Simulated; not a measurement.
# CsHgN3O6, a composed functional: a self-consistent calculation at fixed positions

Program: an electronic-structure code (development build), plane waves with its own PAW datasets. The cell is disordered. It was generated, and needn't be a real material.

## Input

Lengths are in Å, energies in eV and positions fractional. Keys for the starting density, mixing and convergence are left out.

```yaml
crystal:
  lattice:
    - [5.404795, -0.336311, 0.355172]
    - [0.063839, 5.818874, 0.354364]
    - [-0.469267, -0.309516, 5.600802]
  atoms:
    - { symbol: Cs, position: [0.445614, 0.230693, 0.880483] }
    - { symbol: Hg, position: [0.622645, 0.744061, 0.548181] }
    - { symbol: "N", position: [0.045036, 0.910752, 0.447883] }
    - { symbol: "N", position: [0.957839, 0.379045, 0.162908] }
    - { symbol: "N", position: [0.940886, 0.929183, 0.793317] }
    - { symbol: O, position: [0.651639, 0.399303, 0.372372] }
    - { symbol: O, position: [0.95672, 0.028782, 0.127006] }
    - { symbol: O, position: [0.191896, 0.658507, 0.632877] }
    - { symbol: O, position: [0.494588, 0.731076, 0.123211] }
    - { symbol: O, position: [0.726966, 0.093298, 0.368015] }
    - { symbol: O, position: [0.980304, 0.398297, 0.519141] }
kpoints:
  mp_grid: { grid: [4, 3, 3], shift: [0.0, 0.0, 0.0] }
magnetization:
  spin_polarized: false
scf:
  occupations: { method: tetrahedron }
  lower_state_search: "off"
hamiltonian:
  pseudopotentials: { kind: paw }
  xc: { exchange: slater, correlation: pbe }
basis:
  ecutwfc: 420
```

## Result

- Free energy: -23219.1612 eV per cell, -2110.8328 eV per atom (its zero depends on the PAW datasets)
- Valence electrons: 80
- k-points at the start of the run: 19
- Spin: not polarised

Electrons near each atom are the smooth valence density's integral over a sphere (radii in Å: Cs 1.40, Hg 1.40, N 1.02, O 0.95). The spheres may overlap, only waves up to 11 Å⁻¹ are summed, and the values aren't ionic charges.

| Atom | Electrons |
|---|---|
| Cs 1 | 6.64 |
| Hg 2 | 18.41 |
| N 3 | 4.11 |
| N 4 | 4.00 |
| N 5 | 4.13 |
| O 6 | 5.21 |
| O 7 | 5.16 |
| O 8 | 5.18 |
| O 9 | 5.16 |
| O 10 | 5.23 |
| O 11 | 5.14 |

Long-wave Fourier components of the smooth valence density, as its integral over the cell times exp(-iG·r), in electrons:

| h k l | d, Å | Re | Im |
|---|---|---|---|
| 0 1 0 | 5.824 | 2.16 | 11.8 |
| 0 0 1 | 5.628 | -21.1 | -2.45 |
| 1 0 0 | 5.420 | -2.66 | 17.7 |
| 1 -1 0 | 4.064 | 7.33 | 13.9 |
| 0 1 1 | 4.055 | -2.33 | -14.4 |
| 0 1 -1 | 4.039 | 14.4 | -12.7 |
| 1 0 -1 | 3.932 | -5.06 | -9.56 |
| 1 1 0 | 3.878 | 3.96 | -7.29 |
| 1 0 1 | 3.877 | 10.1 | -14.0 |
| 1 -1 -1 | 3.316 | -2.69 | -9.47 |
| 1 -1 1 | 3.274 | 3.72 | -1.72 |
| 1 1 -1 | 3.205 | 11.5 | 13.3 |
| 1 1 1 | 3.182 | -1.87 | -1.59 |
| 0 2 0 | 2.912 | -9.27 | 4.15 |

This state isn't known to be the ground state.
